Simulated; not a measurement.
# Sb3CuHf2, a composed functional: a self-consistent calculation at fixed positions

Program: an electronic-structure code (development build), plane waves with its own PAW datasets. The cell is strained, with displaced atoms. It was generated, and needn't be a real material.

## Input

Lengths are in Å, energies in eV and positions fractional. Keys for the starting density, mixing and convergence are left out.

```yaml
crystal:
  lattice:
    - [4.011766, 0.048811, 0.029789]
    - [0.048811, 3.898697, -0.020851]
    - [0.065286, -0.045698, 8.475673]
  atoms:
    - { symbol: Sb, position: [0.396823, 0.604857, 0.978923] }
    - { symbol: Cu, position: [0.984642, 0.003314, 0.994954], spin: 1.0 }
    - { symbol: Hf, position: [0.956712, 0.498617, 0.721792] }
    - { symbol: Hf, position: [0.515526, 0.054299, 0.234241] }
    - { symbol: Sb, position: [0.037671, 0.548395, 0.367926] }
    - { symbol: Sb, position: [0.387175, 0.0283, 0.61744] }
kpoints:
  mp_grid: { grid: [3, 3, 1], shift: [0, 0, 0] }
magnetization:
  spin_polarized: true
scf:
  occupations: { method: fermi_dirac }
hamiltonian:
  pseudopotentials: { kind: paw }
  xc:
    exchange: pbe
    correlation: pbe
    exx: [{ coeff: 0.395, omega: 1.118 }, { coeff: 0.132 }]
basis:
  ecutwfc: 420
```

## Result

The hybrid ran on the mesh above. Its free energy and density were then corrected to a 5×5×2 mesh, by adding the change that a PBE run showed between the two meshes.

- Free energy: -57536.0665 eV per cell, -9589.3444 eV per atom (its zero depends on the PAW datasets)
- Valence electrons: 116
- k-points at the start of the run: 5
- Spin: collinear
- Total spin moment of the cell: about 0.6 μB

Electrons near each atom are the smooth valence density's integral over a sphere (radii in Å: Sb 1.40, Cu 1.40, Hf 1.40). The spheres may overlap, only waves up to 11 Å⁻¹ are summed, and the values aren't ionic charges. The spin moments are the program's own, from other spheres that don't overlap.

| Atom | Electrons | Spin moment, μB |
|---|---|---|
| Sb 1 | 13.39 | 0.03 |
| Cu 2 | 18.78 | 0.05 |
| Hf 3 | 23.97 | 0.07 |
| Hf 4 | 23.84 | 0.09 |
| Sb 5 | 13.21 | 0.01 |
| Sb 6 | 13.29 | 0.01 |

Long-wave Fourier components of the smooth valence density, as its integral over the cell times exp(-iG·r), in electrons:

| h k l | d, Å | Re | Im |
|---|---|---|---|
| 0 0 1 | 8.475 | 10.5 | 1.23 |
| 0 0 2 | 4.237 | -12.5 | -7.34 |
| 1 0 0 | 4.011 | 9.18 | -7.29 |
| 0 1 0 | 3.898 | 6.74 | 0.69 |
| 1 0 1 | 3.647 | 1.64 | 25.6 |
| 1 0 -1 | 3.604 | 1.16 | -23.1 |
| 0 1 -1 | 3.556 | 15.6 | 28.0 |
| 0 1 1 | 3.526 | 8.47 | -18.9 |
| 1 0 2 | 2.935 | 7.07 | 1.87 |
| 1 0 -2 | 2.891 | 7.93 | -21.4 |
| 0 1 -2 | 2.885 | 16.2 | 24.9 |
| 0 1 2 | 2.853 | 2.99 | -4.58 |
| 1 1 0 | 2.830 | -22.9 | 3.52 |
| 0 0 3 | 2.825 | 37.3 | 7.84 |

This state isn't known to be the ground state.
